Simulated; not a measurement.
# Ca4C6Ti2H2, PBE: a self-consistent calculation at fixed positions

Program: an electronic-structure code (development build), plane waves with its own PAW datasets. The cell is a known structure type with other elements put in, at an estimated volume. It was generated, and needn't be a real material.

## Input

Lengths are in Å, energies in eV and positions fractional. Keys for the starting density, mixing and convergence are left out.

```yaml
crystal:
  lattice:
    - [6.847682, 0.0, 0.0]
    - [0.0, 6.847682, 0.0]
    - [0.0, 0.0, 3.765041]
  atoms:
    - { symbol: Ca, position: [0.18142, 0.68142, 0.5] }
    - { symbol: Ca, position: [0.31858, 0.18142, 0.5] }
    - { symbol: Ca, position: [0.81858, 0.31858, 0.5] }
    - { symbol: Ca, position: [0.68142, 0.81858, 0.5] }
    - { symbol: C, position: [0.63735, 0.13735, 0.0] }
    - { symbol: C, position: [0.86265, 0.63735, 0.0] }
    - { symbol: C, position: [0.36265, 0.86265, 0.0] }
    - { symbol: C, position: [0.13735, 0.36265, 0.0] }
    - { symbol: C, position: [0.0, 0.5, 0.0] }
    - { symbol: C, position: [0.5, 0.0, 0.0] }
    - { symbol: Ti, position: [0.0, 0.0, 0.0] }
    - { symbol: Ti, position: [0.5, 0.5, 0.0] }
    - { symbol: H, position: [0.0, 0.0, 0.5] }
    - { symbol: H, position: [0.5, 0.5, 0.5] }
kpoints:
  mp_grid: { grid: [3, 3, 5], shift: [0.5, 0.5, 0.5] }
magnetization:
  spin_polarized: false
scf:
  occupations: { method: cold, width: 0.0294 }
  lower_state_search: "off"
hamiltonian:
  pseudopotentials: { kind: paw }
  xc: pbe
basis:
  ecutwfc: 420
```

## Result

- Free energy: -13803.8481 eV per cell, -985.9891 eV per atom (its zero depends on the PAW datasets)
- Energy extrapolated to zero smearing: -13803.8475 eV per cell
- Valence electrons: 90
- k-points at the start of the run: 9
- Spin: not polarised

Electrons near each atom are the smooth valence density's integral over a sphere (radii in Å: Ca 1.40, C 1.06, Ti 1.40, H 0.66). The spheres may overlap, only waves up to 11 Å⁻¹ are summed, and the values aren't ionic charges.

| Atom | Electrons |
|---|---|
| Ca 1 | 8.65 |
| Ca 2 | 8.65 |
| Ca 3 | 8.65 |
| Ca 4 | 8.65 |
| C 5 | 4.12 |
| C 6 | 4.12 |
| C 7 | 4.12 |
| C 8 | 4.12 |
| C 9 | 4.70 |
| C 10 | 4.70 |
| Ti 11 | 10.85 |
| Ti 12 | 10.85 |
| H 13 | 0.70 |
| H 14 | 0.70 |

Long-wave Fourier components of the smooth valence density, as its integral over the cell times exp(-iG·r), in electrons:

| h k l | d, Å | Re | Im |
|---|---|---|---|
| 1 1 0 | 4.842 | 3.82 | 0.00 |
| 1 -1 0 | 4.842 | 3.82 | 0.00 |
| 0 0 1 | 3.765 | 5.85 | 0.00 |
| 0 2 0 | 3.424 | 4.68 | 0.00 |
| 2 0 0 | 3.424 | 4.68 | 0.00 |
| 1 2 0 | 3.062 | -8.37 | 0.00 |
| 1 -2 0 | 3.062 | 8.37 | 0.00 |
| 2 1 0 | 3.062 | 8.37 | 0.00 |
| 2 -1 0 | 3.062 | -8.37 | 0.00 |
| 1 1 1 | 2.972 | 8.34 | 0.00 |
| 1 1 -1 | 2.972 | 8.34 | 0.00 |
| 1 -1 1 | 2.972 | 8.34 | 0.00 |
| 1 -1 -1 | 2.972 | 8.34 | 0.00 |
| 0 2 1 | 2.533 | 26.4 | 0.00 |

This state isn't known to be the ground state.
